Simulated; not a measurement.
# CoPt2Cr, ωPBEh: a self-consistent calculation at fixed positions

Program: an electronic-structure code (development build), plane waves with its own PAW datasets. The cell is strained, with displaced atoms. It was generated, and needn't be a real material.

## Input

Lengths are in Å, energies in eV and positions fractional. Keys for the starting density, mixing and convergence are left out.

```yaml
crystal:
  lattice:
    - [3.635352, -0.01183, 0.110112]
    - [-0.01183, 3.841452, 0.02875]
    - [0.108007, 0.028201, 3.652197]
  atoms:
    - { symbol: Co, position: [0.523974, 0.518572, 0.038133] }
    - { symbol: Pt, position: [0.042889, 0.438111, 0.419924] }
    - { symbol: Pt, position: [0.521952, 0.969278, 0.433086] }
    - { symbol: Cr, position: [0.997749, 0.996616, 0.060938] }
kpoints:
  mp_grid: { grid: [3, 3, 3], shift: [0, 0, 0] }
magnetization:
  spin_polarized: false
scf:
  occupations: { method: fermi_dirac, width: 0.1181 }
hamiltonian:
  pseudopotentials: { kind: paw }
  xc: wpbeh
basis:
  ecutwfc: 420
```

## Result

The hybrid ran on the mesh above. Its free energy and density were then corrected to a 5×5×5 mesh, by adding the change that a PBE run showed between the two meshes.

- Free energy: -33524.8288 eV per cell, -8381.2072 eV per atom (its zero depends on the PAW datasets)
- Valence electrons: 67
- k-points at the start of the run: 14
- Spin: not polarised

Electrons near each atom are the smooth valence density's integral over a sphere (radii in Å: Co 1.39, Pt 1.40, Cr 1.40). The spheres may overlap, only waves up to 11 Å⁻¹ are summed, and the values aren't ionic charges.

| Atom | Electrons |
|---|---|
| Co 1 | 17.60 |
| Pt 2 | 17.70 |
| Pt 3 | 17.70 |
| Cr 4 | 14.55 |

Long-wave Fourier components of the smooth valence density, as its integral over the cell times exp(-iG·r), in electrons:

| h k l | d, Å | Re | Im |
|---|---|---|---|
| 0 1 0 | 3.841 | -2.49 | -0.58 |
| 0 0 1 | 3.647 | 0.58 | -18.5 |
| 1 0 0 | 3.630 | -3.49 | 0.61 |
| 0 1 1 | 2.665 | -4.94 | 3.02 |
| 1 0 1 | 2.654 | -3.09 | 1.83 |
| 1 -1 0 | 2.648 | 3.82 | 8.52 |
| 1 1 0 | 2.629 | 1.00 | -4.47 |
| 0 1 -1 | 2.624 | -3.68 | 3.02 |
| 1 0 -1 | 2.499 | -2.66 | 3.66 |
| 1 1 1 | 2.190 | 28.3 | 0.18 |
| 1 -1 1 | 2.177 | 31.0 | -5.98 |
| 1 -1 -1 | 2.110 | 24.0 | -6.50 |
| 1 1 -1 | 2.080 | 28.7 | -2.45 |
| 0 2 0 | 1.921 | 24.9 | 4.47 |

This state isn't known to be the ground state.
